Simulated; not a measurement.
# ZrO2, PBE: a self-consistent calculation at fixed positions

Program: an electronic-structure code (development build), plane waves with its own PAW datasets. The cell is a crystal's, with a point defect. It was generated, and needn't be a real material.

## Input

Lengths are in Å, energies in eV and positions fractional. Keys for the starting density, mixing and convergence are left out.

```yaml
crystal:
  lattice:
    - [-0.002674, 2.494048, 2.495045]
    - [2.510577, -0.003849, 2.496219]
    - [2.496155, 2.4808, 0.010573]
  atoms:
    - { symbol: Zr, position: [0.022829, 0.027976, 0.001578] }
    - { symbol: O, position: [0.285993, 0.215773, 0.238906] }
    - { symbol: O, position: [0.772774, 0.738648, 0.711446] }
kpoints:
  mp_grid: { grid: [6, 6, 6], shift: [0.0, 0.0, 0.0] }
magnetization:
  spin_polarized: false
scf:
  occupations: { method: gaussian, width: 0.0274 }
  lower_state_search: "off"
hamiltonian:
  pseudopotentials: { kind: paw }
  xc: pbe
basis:
  ecutwfc: 420
```

## Result

- Free energy: -5323.4175 eV per cell, -1774.4725 eV per atom (its zero depends on the PAW datasets)
- Energy extrapolated to zero smearing: -5323.4175 eV per cell
- Valence electrons: 24
- k-points at the start of the run: 112
- Spin: not polarised

Electrons near each atom are the smooth valence density's integral over a sphere (radii in Å: Zr 1.40, O 0.95). The spheres may overlap, only waves up to 11 Å⁻¹ are summed, and the values aren't ionic charges.

| Atom | Electrons |
|---|---|
| Zr 1 | 10.55 |
| O 2 | 5.87 |
| O 3 | 5.87 |

Long-wave Fourier components of the smooth valence density, as its integral over the cell times exp(-iG·r), in electrons:

| h k l | d, Å | Re | Im |
|---|---|---|---|
| 0 1 0 | 2.888 | 6.20 | -0.88 |
| 1 0 0 | 2.886 | 5.23 | -0.74 |
| 1 1 1 | 2.882 | 5.82 | -1.74 |
| 0 0 1 | 2.866 | 4.85 | -0.16 |
| 0 1 1 | 2.505 | -3.03 | -3.26 |
| 1 1 0 | 2.490 | -3.53 | -1.15 |
| 1 0 1 | 2.489 | -3.30 | -0.49 |
| 1 -1 0 | 1.772 | 7.23 | -1.56 |
| 1 2 1 | 1.770 | 7.06 | 0.14 |
| 2 1 1 | 1.764 | 7.16 | -1.43 |
| 1 0 -1 | 1.762 | 7.11 | -2.01 |
| 1 1 2 | 1.760 | 7.05 | 0.56 |
| 0 1 -1 | 1.757 | 7.30 | -0.45 |
| 0 2 1 | 1.513 | 1.19 | -0.59 |

This state isn't known to be the ground state.
